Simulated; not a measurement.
# Er2Te6, PBE: a self-consistent calculation at fixed positions

Program: an electronic-structure code (development build), plane waves with its own PAW datasets. The cell matches entry 4110940 of the Crystallography Open Database, at 1.028 times its volume per atom.

## Input

Lengths are in Å, energies in eV and positions fractional. Keys for the starting density, mixing and convergence are left out.

```yaml
crystal:
  lattice:
    - [4.317467, 0.0, 0.0]
    - [2.158734, -12.756474, 0.0]
    - [0.0, 0.0, -4.318981]
  atoms:
    - { symbol: Er, position: [0.3298, 0.3404, 0.25] }
    - { symbol: Er, position: [0.6702, 0.6596, 0.75] }
    - { symbol: Te, position: [0.20566, 0.58868, 0.25] }
    - { symbol: Te, position: [0.79434, 0.41132, 0.75] }
    - { symbol: Te, position: [0.92803, 0.14394, 0.25] }
    - { symbol: Te, position: [0.07197, 0.85606, 0.75] }
    - { symbol: Te, position: [0.42816, 0.14368, 0.75] }
    - { symbol: Te, position: [0.57184, 0.85632, 0.25] }
kpoints:
  mp_grid: { grid: [4, 2, 4], shift: [0.0, 0.5, 0.5] }
magnetization:
  spin_polarized: false
scf:
  occupations: { method: fermi_dirac }
  lower_state_search: "off"
hamiltonian:
  pseudopotentials: { kind: paw }
  xc: pbe
basis:
  ecutwfc: 420
```

## Result

- Free energy: -66058.4298 eV per cell, -8257.3037 eV per atom (its zero depends on the PAW datasets)
- Energy extrapolated to zero smearing: -66057.8507 eV per cell
- Valence electrons: 140
- k-points at the start of the run: 8
- Spin: not polarised

Electrons near each atom are the smooth valence density's integral over a sphere (radii in Å: Er 1.40, Te 1.40). The spheres may overlap, only waves up to 11 Å⁻¹ are summed, and the values aren't ionic charges.

| Atom | Electrons |
|---|---|
| Er 1 | 19.93 |
| Er 2 | 19.93 |
| Te 3 | 14.16 |
| Te 4 | 14.16 |
| Te 5 | 14.04 |
| Te 6 | 14.04 |
| Te 7 | 14.04 |
| Te 8 | 14.04 |

Long-wave Fourier components of the smooth valence density, as its integral over the cell times exp(-iG·r), in electrons:

| h k l | d, Å | Re | Im |
|---|---|---|---|
| 0 1 0 | 12.757 | -11.0 | 0.00 |
| 0 2 0 | 6.378 | -17.2 | 0.00 |
| 1 0 0 | 4.257 | -10.1 | 0.00 |
| 1 1 0 | 4.257 | -10.1 | 0.00 |
| 0 3 0 | 4.252 | -6.22 | 0.00 |
| 0 1 1 | 4.091 | -16.4 | 0.00 |
| 0 1 -1 | 4.091 | 16.4 | 0.00 |
| 1 2 0 | 3.850 | 16.3 | 0.00 |
| 1 -1 0 | 3.850 | 16.3 | 0.00 |
| 0 2 1 | 3.576 | 9.71 | 0.00 |
| 0 2 -1 | 3.576 | -9.71 | 0.00 |
| 1 3 0 | 3.296 | 1.79 | 0.00 |
| 1 -2 0 | 3.296 | 1.79 | 0.00 |
| 0 4 0 | 3.189 | -66.2 | 0.00 |

This state isn't known to be the ground state.
